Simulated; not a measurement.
# O4Zr2, r2SCAN: a self-consistent calculation at fixed positions

Program: an electronic-structure code (development build), plane waves with its own PAW datasets. The cell is strained, with displaced atoms. It was generated, and needn't be a real material.

## Input

Lengths are in Å, energies in eV and positions fractional. Keys for the starting density, mixing and convergence are left out.

```yaml
crystal:
  lattice:
    - [3.67107064, 0.01446964, 0.00666752]
    - [0.01446964, 3.66653813, 0.00587268]
    - [0.00961956, 0.0084728, 5.31050196]
  atoms:
    - { symbol: O, position: [0.00595987, 0.49288499, 0.04872311] }
    - { symbol: O, position: [0.00207514, 0.49864729, 0.54454755] }
    - { symbol: O, position: [0.50729911, 0.99052778, 0.44534287] }
    - { symbol: O, position: [0.49893735, 0.99855826, 0.94704061] }
    - { symbol: Zr, position: [0.99422985, 0.99657292, 0.00354254] }
    - { symbol: Zr, position: [0.50009634, 0.49958341, 0.50115206] }
kpoints:
  mp_grid: { grid: [5, 5, 4], shift: [0.0, 0.0, 0.5] }
magnetization:
  spin_polarized: false
scf:
  occupations: { method: fermi_dirac, width: 0.0123 }
  lower_state_search: "off"
hamiltonian:
  pseudopotentials: { kind: paw }
  xc: r2scan
basis:
  ecutwfc: 500
```

## Result

- Free energy: -10668.7648 eV per cell, -1778.1275 eV per atom (its zero depends on the PAW datasets)
- Energy extrapolated to zero smearing: -10668.7648 eV per cell
- Valence electrons: 48
- k-points at the start of the run: 50
- Spin: not polarised

Electrons near each atom are the smooth valence density's integral over a sphere (radii in Å: O 0.95, Zr 1.40). The spheres may overlap, only waves up to 11 Å⁻¹ are summed, and the values aren't ionic charges.

| Atom | Electrons |
|---|---|
| O 1 | 5.99 |
| O 2 | 5.98 |
| O 3 | 5.98 |
| O 4 | 5.97 |
| Zr 5 | 11.46 |
| Zr 6 | 11.48 |

Long-wave Fourier components of the smooth valence density, as its integral over the cell times exp(-iG·r), in electrons:

| h k l | d, Å | Re | Im |
|---|---|---|---|
| 0 0 1 | 5.311 | -0.03 | -0.33 |
| 1 0 0 | 3.671 | 0.00 | 0.21 |
| 0 1 0 | 3.666 | -0.01 | 0.21 |
| 1 0 1 | 3.025 | 11.9 | -0.36 |
| 0 1 1 | 3.022 | 12.0 | -0.35 |
| 1 0 -1 | 3.015 | 11.7 | 0.13 |
| 0 1 -1 | 3.013 | 11.8 | -0.13 |
| 0 0 2 | 2.655 | 24.3 | 0.30 |
| 1 1 0 | 2.604 | -6.82 | 0.16 |
| 1 -1 0 | 2.584 | -6.76 | 0.94 |
| 1 1 1 | 2.343 | 0.00 | 0.26 |
| 1 1 -1 | 2.334 | 0.02 | 0.12 |
| 1 -1 1 | 2.324 | 0.20 | -0.02 |
| 1 -1 -1 | 2.323 | -0.20 | -0.13 |

This state isn't known to be the ground state.
